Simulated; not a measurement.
# Cu4Ir2Si2S8, PBE: a self-consistent calculation at fixed positions

Program: an electronic-structure code (development build), plane waves with its own PAW datasets. The cell is a known structure type with other elements put in, then strained and with its atoms displaced. It was generated, and needn't be a real material.

## Input

Lengths are in Å, energies in eV and positions fractional. Keys for the starting density, mixing and convergence are left out.

```yaml
crystal:
  lattice:
    - [7.297029, 0.037314, 0.118713]
    - [0.03211, 5.943934, 0.082662]
    - [0.097995, 0.079295, 6.214297]
  atoms:
    - { symbol: Cu, position: [0.246247, 0.169619, 0.354691] }
    - { symbol: Cu, position: [0.241056, 0.83708, 0.837064] }
    - { symbol: Cu, position: [0.767294, 0.224387, 0.368403] }
    - { symbol: Cu, position: [0.706827, 0.814905, 0.807714] }
    - { symbol: Ir, position: [0.998073, 0.354655, 0.837365] }
    - { symbol: Ir, position: [0.507289, 0.659413, 0.316302] }
    - { symbol: Si, position: [0.004921, 0.651169, 0.339513] }
    - { symbol: Si, position: [0.525618, 0.295241, 0.827074] }
    - { symbol: S, position: [0.002593, 0.381164, 0.490861] }
    - { symbol: S, position: [0.513767, 0.640078, 0.965196] }
    - { symbol: S, position: [0.971164, 0.663858, 0.967539] }
    - { symbol: S, position: [0.493566, 0.311509, 0.545983] }
    - { symbol: S, position: [0.272158, 0.178258, 0.964663] }
    - { symbol: S, position: [0.228836, 0.807997, 0.453937] }
    - { symbol: S, position: [0.744514, 0.156241, 0.986523] }
    - { symbol: S, position: [0.77084, 0.810105, 0.439235] }
kpoints:
  mp_grid: { grid: [3, 3, 3], shift: [0.5, 0.0, 0.5] }
magnetization:
  spin_polarized: false
scf:
  occupations: { method: fermi_dirac }
  lower_state_search: "off"
hamiltonian:
  pseudopotentials: { kind: paw }
  xc: pbe
basis:
  ecutwfc: 420
```

## Result

- Free energy: -58856.8843 eV per cell, -3678.5553 eV per atom (its zero depends on the PAW datasets)
- Energy extrapolated to zero smearing: -58856.6986 eV per cell
- Valence electrons: 166
- k-points at the start of the run: 14
- Spin: not polarised

Electrons near each atom are the smooth valence density's integral over a sphere (radii in Å: Cu 1.40, Ir 1.40, Si 1.40, S 1.32). The spheres may overlap, only waves up to 11 Å⁻¹ are summed, and the values aren't ionic charges.

| Atom | Electrons |
|---|---|
| Cu 1 | 18.68 |
| Cu 2 | 18.64 |
| Cu 3 | 18.74 |
| Cu 4 | 19.06 |
| Ir 5 | 16.49 |
| Ir 6 | 16.14 |
| Si 7 | 4.79 |
| Si 8 | 4.83 |
| S 9 | 6.21 |
| S 10 | 5.96 |
| S 11 | 5.88 |
| S 12 | 5.92 |
| S 13 | 5.60 |
| S 14 | 5.71 |
| S 15 | 5.63 |
| S 16 | 5.72 |

Long-wave Fourier components of the smooth valence density, as its integral over the cell times exp(-iG·r), in electrons:

| h k l | d, Å | Re | Im |
|---|---|---|---|
| 1 0 0 | 7.294 | -1.04 | 1.70 |
| 0 0 1 | 6.210 | -5.39 | 5.23 |
| 0 1 0 | 5.942 | 5.44 | -0.51 |
| 1 0 1 | 4.805 | 4.55 | 10.4 |
| 1 0 -1 | 4.656 | 6.51 | -15.0 |
| 1 1 0 | 4.629 | -3.54 | -28.4 |
| 1 -1 0 | 4.585 | -3.29 | 12.0 |
| 0 1 1 | 4.351 | -24.3 | 23.4 |
| 0 1 -1 | 4.238 | 24.9 | 16.2 |
| 1 1 1 | 3.786 | -9.16 | -14.2 |
| 1 -1 -1 | 3.689 | -2.91 | 12.1 |
| 1 -1 1 | 3.688 | -6.23 | -8.04 |
| 2 0 0 | 3.647 | -33.5 | -7.15 |
| 1 1 -1 | 3.641 | -2.13 | 12.7 |

This state isn't known to be the ground state.
